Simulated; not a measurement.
# Cr2C2Cl, PBE: a self-consistent calculation at fixed positions

Program: an electronic-structure code (development build), plane waves with its own PAW datasets. The cell is a known structure type with other elements put in, at an estimated volume. It was generated, and needn't be a real material.

## Input

Lengths are in Å, energies in eV and positions fractional. Keys for the starting density, mixing and convergence are left out.

```yaml
crystal:
  lattice:
    - [3.52971329, 0.0, 0.0]
    - [-1.76485665, 3.05682406, 0.0]
    - [0.0, 0.0, 6.08005378]
  atoms:
    - { symbol: Cr, position: [0.33333, 0.66667, 0.3773], spin: 0.48, spin_axis: [1.0, 0.0, 0.0] }
    - { symbol: Cr, position: [0.66667, 0.33333, 0.6227], spin: -0.48, spin_axis: [-0.5, 0.86602, 0.0] }
    - { symbol: C, position: [0.33333, 0.66667, 0.7346] }
    - { symbol: C, position: [0.66667, 0.33333, 0.2654] }
    - { symbol: Cl, position: [0.0, 0.0, 0.0] }
kpoints:
  mp_grid: { grid: [6, 6, 3], shift: [0.0, 0.0, 0.0] }
magnetization:
  noncollinear: true
  spin_orbit: false
scf:
  occupations: { method: fermi_dirac, width: 0.0724 }
hamiltonian:
  pseudopotentials: { kind: paw }
  xc: pbe
basis:
  ecutwfc: 420
```

## Result

- Free energy: -8330.8717 eV per cell, -1666.1743 eV per atom (its zero depends on the PAW datasets)
- Valence electrons: 43
- Spin: spinor wavefunctions
- Total spin moment of the cell: about (0.0, 0.0, 0.0) μB

Electrons near each atom are the smooth valence density's integral over a sphere (radii in Å: Cr 1.40, C 1.06, Cl 1.28). The spheres may overlap, only waves up to 11 Å⁻¹ are summed, and the values aren't ionic charges. The spin moments are the program's own, under a smooth weight round each atom that overlaps its neighbours', so an atom can show some of a neighbour's spin and they needn't add up to the total.

| Atom | Electrons | Spin moment (x, y, z), μB |
|---|---|---|
| Cr 1 | 13.62 | 0.43, 0.75, 0.00 |
| Cr 2 | 13.62 | -0.43, -0.75, 0.00 |
| C 3 | 3.54 | 0.05, 0.08, 0.00 |
| C 4 | 3.54 | -0.05, -0.08, 0.00 |
| Cl 5 | 6.08 | 0.00, 0.00, 0.00 |

Long-wave Fourier components of the smooth valence density, as its integral over the cell times exp(-iG·r), in electrons:

| h k l | d, Å | Re | Im |
|---|---|---|---|
| 0 0 1 | 6.080 | -12.7 | 0.00 |
| 0 1 0 | 3.057 | -8.27 | 0.00 |
| 1 0 0 | 3.057 | -8.27 | 0.00 |
| 1 -1 0 | 3.057 | -8.27 | 0.00 |
| 0 0 2 | 3.040 | -0.31 | 0.00 |
| 0 1 1 | 2.731 | 16.5 | 0.00 |
| 0 1 -1 | 2.731 | 2.63 | 0.00 |
| 1 0 1 | 2.731 | 2.63 | 0.00 |
| 1 0 -1 | 2.731 | 16.5 | 0.00 |
| 1 -1 1 | 2.731 | 16.5 | 0.00 |
| 1 -1 -1 | 2.731 | 2.63 | 0.00 |
| 0 1 2 | 2.155 | -9.00 | 0.00 |
| 0 1 -2 | 2.155 | 14.6 | 0.00 |
| 1 0 2 | 2.155 | 14.6 | 0.00 |

This state isn't known to be the ground state.
